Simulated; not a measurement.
# Ag2Pd2, PBE: a self-consistent calculation at fixed positions

Program: an electronic-structure code (development build), plane waves with its own PAW datasets. The cell is a known structure type with other elements put in, at an estimated volume. It was generated, and needn't be a real material.

## Input

Lengths are in Å, energies in eV and positions fractional. Keys for the starting density, mixing and convergence are left out.

```yaml
crystal:
  lattice:
    - [3.8876832, 0.0, 0.0]
    - [-1.9438416, 3.36683426, 0.0]
    - [0.0, 0.0, 5.22953041]
  atoms:
    - { symbol: Ag, position: [0.33333, 0.66667, 0.25] }
    - { symbol: Ag, position: [0.66666, 0.33333, 0.75] }
    - { symbol: Pd, position: [0.0, 0.0, 0.0] }
    - { symbol: Pd, position: [0.0, 0.0, 0.5] }
kpoints:
  mp_grid: { grid: [5, 5, 4], shift: [0.0, 0.0, 0.5] }
magnetization:
  spin_polarized: true
  magnetic_field: 5.69
scf:
  occupations: { method: gaussian, width: 0.0302 }
hamiltonian:
  pseudopotentials: { kind: paw }
  xc: pbe
basis:
  ecutwfc: 420
```

## Result

- Free energy: -29124.7228 eV per cell, -7281.1807 eV per atom (its zero depends on the PAW datasets)
- Energy extrapolated to zero smearing: -29124.7207 eV per cell
- Valence electrons: 74
- k-points at the start of the run: 10
- Spin: collinear
- Total spin moment of the cell: about 0.2 μB

Electrons near each atom are the smooth valence density's integral over a sphere (radii in Å: Ag 1.40, Pd 1.40). The spheres may overlap, only waves up to 11 Å⁻¹ are summed, and the values aren't ionic charges. The spin moments are the program's own, from other spheres that don't overlap.

| Atom | Electrons | Spin moment, μB |
|---|---|---|
| Ag 1 | 18.26 | 0.02 |
| Ag 2 | 18.26 | 0.02 |
| Pd 3 | 17.50 | 0.06 |
| Pd 4 | 17.50 | 0.06 |

Long-wave Fourier components of the smooth valence density, as its integral over the cell times exp(-iG·r), in electrons:

| h k l | d, Å | Re | Im |
|---|---|---|---|
| 0 1 0 | 3.367 | 11.7 | 0.00 |
| 1 0 0 | 3.367 | 11.7 | 0.00 |
| 1 -1 0 | 3.367 | 11.7 | 0.00 |
| 0 1 1 | 2.831 | 20.9 | 0.00 |
| 0 1 -1 | 2.831 | -20.9 | 0.00 |
| 1 0 1 | 2.831 | -20.9 | 0.00 |
| 1 0 -1 | 2.831 | 20.9 | 0.00 |
| 1 -1 1 | 2.831 | 20.9 | 0.00 |
| 1 -1 -1 | 2.831 | -20.9 | 0.00 |
| 0 0 2 | 2.615 | -1.91 | 0.00 |
| 0 1 2 | 2.065 | 24.3 | 0.00 |
| 0 1 -2 | 2.065 | 24.3 | 0.00 |
| 1 0 2 | 2.065 | 24.3 | 0.00 |
| 1 0 -2 | 2.065 | 24.3 | 0.00 |

This state isn't known to be the ground state.
